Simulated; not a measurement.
# O4Ag2Fe2, r2SCAN with spin-orbit coupling: a self-consistent calculation at fixed positions

Program: an electronic-structure code (development build), plane waves with its own PAW datasets. The cell is a known structure type with other elements put in, at an estimated volume. It was generated, and needn't be a real material.

## Input

Lengths are in Å, energies in eV and positions fractional. Keys for the starting density, mixing and convergence are left out.

```yaml
crystal:
  lattice:
    - [3.225162, 0.0, 0.0]
    - [-1.612581, 2.793075, 0.0]
    - [0.0, 0.0, 12.166352]
  atoms:
    - { symbol: O, position: [0.3333, 0.6667, 0.0892] }
    - { symbol: O, position: [0.6666, 0.3333, 0.5892] }
    - { symbol: O, position: [0.3333, 0.6667, 0.4108] }
    - { symbol: O, position: [0.6667, 0.3334, 0.9108] }
    - { symbol: Ag, position: [0.3333, 0.6667, 0.25] }
    - { symbol: Ag, position: [0.6666, 0.3333, 0.75] }
    - { symbol: Fe, position: [0.0, 0.0, 0.0] }
    - { symbol: Fe, position: [0.0, 0.0, 0.5] }
kpoints:
  mp_grid: { grid: [6, 6, 2], shift: [0.0, 0.0, 0.5] }
magnetization:
  noncollinear: true
  spin_orbit: true
scf:
  occupations: { method: fermi_dirac }
hamiltonian:
  pseudopotentials: { kind: paw_fr }
  xc: r2scan
basis:
  ecutwfc: 500
```

## Result

- Free energy: -26429.0146 eV per cell, -3303.6268 eV per atom (its zero depends on the PAW datasets)
- Energy extrapolated to zero smearing: -26428.8124 eV per cell
- Valence electrons: 94
- k-points at the start of the run: 36
- Spin: spinor wavefunctions, with every site's spin moment under 0.01 μB

Electrons near each atom are the smooth valence density's integral over a sphere (radii in Å: O 0.95, Ag 1.40, Fe 1.40). The spheres may overlap, only waves up to 11 Å⁻¹ are summed, and the values aren't ionic charges.

| Atom | Electrons |
|---|---|
| O 1 | 5.62 |
| O 2 | 5.62 |
| O 3 | 5.62 |
| O 4 | 5.62 |
| Ag 5 | 18.29 |
| Ag 6 | 18.29 |
| Fe 7 | 15.31 |
| Fe 8 | 15.31 |

Long-wave Fourier components of the smooth valence density, as its integral over the cell times exp(-iG·r), in electrons:

| h k l | d, Å | Re | Im |
|---|---|---|---|
| 0 0 2 | 6.083 | 4.76 | 0.00 |
| 0 0 4 | 3.042 | 37.1 | 0.00 |
| 0 1 0 | 2.793 | 1.33 | 0.00 |
| 1 0 0 | 2.793 | 1.32 | -0.01 |
| 1 -1 0 | 2.793 | 1.32 | -0.01 |
| 0 1 1 | 2.722 | 27.8 | 0.00 |
| 0 1 -1 | 2.722 | -27.8 | 0.00 |
| 1 0 1 | 2.722 | -27.8 | -0.01 |
| 1 0 -1 | 2.722 | 27.8 | 0.01 |
| 1 -1 1 | 2.722 | 27.8 | 0.01 |
| 1 -1 -1 | 2.722 | -27.8 | -0.01 |
| 0 1 2 | 2.538 | 28.0 | 0.00 |
| 0 1 -2 | 2.538 | 28.0 | 0.00 |
| 1 0 2 | 2.538 | 28.0 | 0.00 |

A later search on this cell and these settings reached a state 528 meV per atom lower, so the state above isn't the ground state.
